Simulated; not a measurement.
# Pb8Co4, PBE: a self-consistent calculation at fixed positions

Program: an electronic-structure code (development build), plane waves with its own PAW datasets. The cell is a known structure type with other elements put in, then strained and with its atoms displaced. It was generated, and needn't be a real material.

## Input

Lengths are in Å, energies in eV and positions fractional. Keys for the starting density, mixing and convergence are left out.

```yaml
crystal:
  lattice:
    - [5.912095, -0.028252, 0.025482]
    - [-0.028252, 5.923227, -0.073478]
    - [0.025482, -0.073478, 6.126965]
  atoms:
    - { symbol: Pb, position: [0.384237, 0.398444, 0.360837] }
    - { symbol: Pb, position: [0.118684, 0.626475, 0.866629] }
    - { symbol: Pb, position: [0.885932, 0.101895, 0.60146] }
    - { symbol: Pb, position: [0.634511, 0.897981, 0.123657] }
    - { symbol: Pb, position: [0.621144, 0.612108, 0.611513] }
    - { symbol: Pb, position: [0.899467, 0.384934, 0.140572] }
    - { symbol: Pb, position: [0.125375, 0.880471, 0.388737] }
    - { symbol: Pb, position: [0.378689, 0.103355, 0.878287] }
    - { symbol: Co, position: [0.009476, 0.002818, 0.99738] }
    - { symbol: Co, position: [0.502423, 0.013422, 0.500362] }
    - { symbol: Co, position: [0.489375, 0.49521, 0.999565] }
    - { symbol: Co, position: [0.992289, 0.518864, 0.498609] }
kpoints:
  mp_grid: { grid: [3, 3, 3], shift: [0.5, 0.5, 0.0] }
magnetization:
  spin_polarized: false
scf:
  occupations: { method: fermi_dirac }
  lower_state_search: "off"
hamiltonian:
  pseudopotentials: { kind: paw }
  xc: pbe
basis:
  ecutwfc: 420
```

## Result

- Free energy: -115739.5859 eV per cell, -9644.9655 eV per atom (its zero depends on the PAW datasets)
- Energy extrapolated to zero smearing: -115739.4606 eV per cell
- Valence electrons: 180
- k-points at the start of the run: 14
- Spin: not polarised

Electrons near each atom are the smooth valence density's integral over a sphere (radii in Å: Pb 1.40, Co 1.39). The spheres may overlap, only waves up to 11 Å⁻¹ are summed, and the values aren't ionic charges.

| Atom | Electrons |
|---|---|
| Pb 1 | 12.53 |
| Pb 2 | 12.46 |
| Pb 3 | 12.57 |
| Pb 4 | 12.45 |
| Pb 5 | 12.50 |
| Pb 6 | 12.42 |
| Pb 7 | 12.63 |
| Pb 8 | 12.50 |
| Co 9 | 17.32 |
| Co 10 | 17.28 |
| Co 11 | 17.14 |
| Co 12 | 17.47 |

Long-wave Fourier components of the smooth valence density, as its integral over the cell times exp(-iG·r), in electrons:

| h k l | d, Å | Re | Im |
|---|---|---|---|
| 0 0 1 | 6.125 | -2.78 | -2.25 |
| 0 1 0 | 5.922 | 1.40 | 1.90 |
| 1 0 0 | 5.912 | 1.66 | -1.66 |
| 0 1 -1 | 4.310 | 3.73 | -4.45 |
| 1 0 1 | 4.271 | 0.61 | -4.16 |
| 1 0 -1 | 4.236 | -2.63 | -3.98 |
| 0 1 1 | 4.207 | -1.84 | -0.12 |
| 1 -1 0 | 4.204 | 0.20 | -2.90 |
| 1 1 0 | 4.164 | 0.83 | 4.10 |
| 1 -1 1 | 3.504 | 31.0 | 3.07 |
| 1 1 -1 | 3.462 | 25.1 | -0.60 |
| 1 -1 -1 | 3.429 | 24.7 | 3.01 |
| 1 1 1 | 3.426 | 25.9 | 0.14 |
| 0 0 2 | 3.063 | 53.0 | 0.97 |

This state isn't known to be the ground state.
